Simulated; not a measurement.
# C, B3LYP5: a self-consistent calculation at fixed positions

Program: an electronic-structure code (development build), plane waves with its own PAW datasets. The system is an isolated atom, molecule or cluster in a periodic box.

## Input

Lengths are in Å, energies in eV and positions fractional. Keys for the starting density, mixing and convergence are left out.

```yaml
crystal:
  lattice:
    - [8.086136, 0.0, 0.0]
    - [0.0, 8.012512, 0.0]
    - [0.0, 0.0, 8.031984]
  atoms:
    - { symbol: C, position: [0.5, 0.5, 0.5], spin: 1.0 }
kpoints:
  mp_grid: { grid: [1, 1, 1], shift: [0, 0, 0] }
magnetization:
  spin_polarized: true
scf:
  occupations: { method: fermi_dirac }
hamiltonian:
  pseudopotentials: { kind: paw }
  xc: b3lyp5
basis:
  ecutwfc: 420
total_charge: 1
```

## Result

- Free energy: -235.4255 eV per cell, -235.4255 eV per atom (its zero depends on the PAW datasets)
- Energy extrapolated to zero smearing: -235.4255 eV per cell
- Valence electrons: 3
- k-points at the start of the run: 1
- Spin: collinear
- Total spin moment of the cell: about 1.0 μB

Electrons near each atom are the smooth valence density's integral over a sphere (radii in Å: C 1.06). The spheres may overlap, only waves up to 11 Å⁻¹ are summed, and the values aren't ionic charges. The spin moments are the program's own, from other spheres that don't overlap.

| Atom | Electrons | Spin moment, μB |
|---|---|---|
| C 1 | 2.43 | 1.00 |

Long-wave Fourier components of the smooth valence density, as its integral over the cell times exp(-iG·r), in electrons:

| h k l | d, Å | Re | Im |
|---|---|---|---|
| 1 0 0 | 8.086 | -2.80 | 0.00 |
| 0 0 1 | 8.032 | -2.77 | 0.00 |
| 0 1 0 | 8.012 | -2.79 | 0.00 |
| 1 0 1 | 5.699 | 2.53 | 0.00 |
| 1 0 -1 | 5.699 | 2.64 | 0.00 |
| 1 1 0 | 5.692 | 2.57 | 0.00 |
| 1 -1 0 | 5.692 | 2.64 | 0.00 |
| 0 1 1 | 5.673 | 2.52 | 0.00 |
| 0 1 -1 | 5.673 | 2.64 | 0.00 |
| 1 1 1 | 4.644 | -2.27 | 0.00 |
| 1 1 -1 | 4.644 | -2.48 | 0.00 |
| 1 -1 1 | 4.644 | -2.45 | 0.00 |
| 1 -1 -1 | 4.644 | -2.43 | 0.00 |
| 2 0 0 | 4.043 | 2.29 | 0.00 |

This state isn't known to be the ground state.
